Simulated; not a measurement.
# F6KTlCs2, PBEsol: a self-consistent calculation at fixed positions

Program: an electronic-structure code (development build), plane waves with its own PAW datasets. The cell is a known structure type with other elements put in, at an estimated volume. It was generated, and needn't be a real material.

## Input

Lengths are in Å, energies in eV and positions fractional. Keys for the starting density, mixing and convergence are left out.

```yaml
crystal:
  lattice:
    - [0.0, 4.653131, 4.653131]
    - [4.653131, 0.0, 4.653131]
    - [4.653131, 4.653131, 0.0]
  atoms:
    - { symbol: F, position: [0.77, 0.23, 0.23] }
    - { symbol: F, position: [0.23, 0.77, 0.23] }
    - { symbol: F, position: [0.23, 0.77, 0.77] }
    - { symbol: F, position: [0.77, 0.23, 0.77] }
    - { symbol: F, position: [0.23, 0.23, 0.77] }
    - { symbol: F, position: [0.77, 0.77, 0.23] }
    - { symbol: K, position: [0.5, 0.5, 0.5] }
    - { symbol: Tl, position: [0.0, 0.0, 0.0] }
    - { symbol: Cs, position: [0.25, 0.25, 0.25] }
    - { symbol: Cs, position: [0.75, 0.75, 0.75] }
kpoints:
  mp_grid: { grid: [4, 4, 4], shift: [0.0, 0.0, 0.0] }
magnetization:
  spin_polarized: false
scf:
  occupations: { method: fermi_dirac, width: 0.1323 }
  lower_state_search: "off"
hamiltonian:
  pseudopotentials: { kind: paw }
  xc: pbesol
basis:
  ecutwfc: 420
```

## Result

- Free energy: -28793.8263 eV per cell, -2879.3826 eV per atom (its zero depends on the PAW datasets)
- Energy extrapolated to zero smearing: -28793.8263 eV per cell
- Valence electrons: 82
- k-points at the start of the run: 8
- Spin: not polarised

Electrons near each atom are the smooth valence density's integral over a sphere (radii in Å: F 0.96, K 1.40, Tl 1.40, Cs 1.40). The spheres may overlap, only waves up to 11 Å⁻¹ are summed, and the values aren't ionic charges.

| Atom | Electrons |
|---|---|
| F 1 | 6.67 |
| F 2 | 6.67 |
| F 3 | 6.67 |
| F 4 | 6.67 |
| F 5 | 6.67 |
| F 6 | 6.67 |
| K 7 | 7.92 |
| Tl 8 | 11.43 |
| Cs 9 | 6.68 |
| Cs 10 | 6.68 |

Long-wave Fourier components of the smooth valence density, as its integral over the cell times exp(-iG·r), in electrons:

| h k l | d, Å | Re | Im |
|---|---|---|---|
| 0 0 1 | 5.373 | 7.93 | 0.00 |
| 0 1 0 | 5.373 | 7.93 | 0.00 |
| 1 0 0 | 5.373 | 7.93 | 0.00 |
| 1 1 1 | 5.373 | 7.93 | 0.00 |
| 0 1 1 | 4.653 | 18.7 | 0.00 |
| 1 0 1 | 4.653 | 18.7 | 0.00 |
| 1 1 0 | 4.653 | 18.7 | 0.00 |
| 0 1 -1 | 3.290 | 9.24 | 0.00 |
| 1 0 -1 | 3.290 | 9.24 | 0.00 |
| 1 1 2 | 3.290 | 9.24 | 0.00 |
| 1 -1 0 | 3.290 | 9.24 | 0.00 |
| 1 2 1 | 3.290 | 9.24 | 0.00 |
| 2 1 1 | 3.290 | 9.24 | 0.00 |
| 0 1 2 | 2.806 | 0.40 | 0.00 |

This state isn't known to be the ground state.
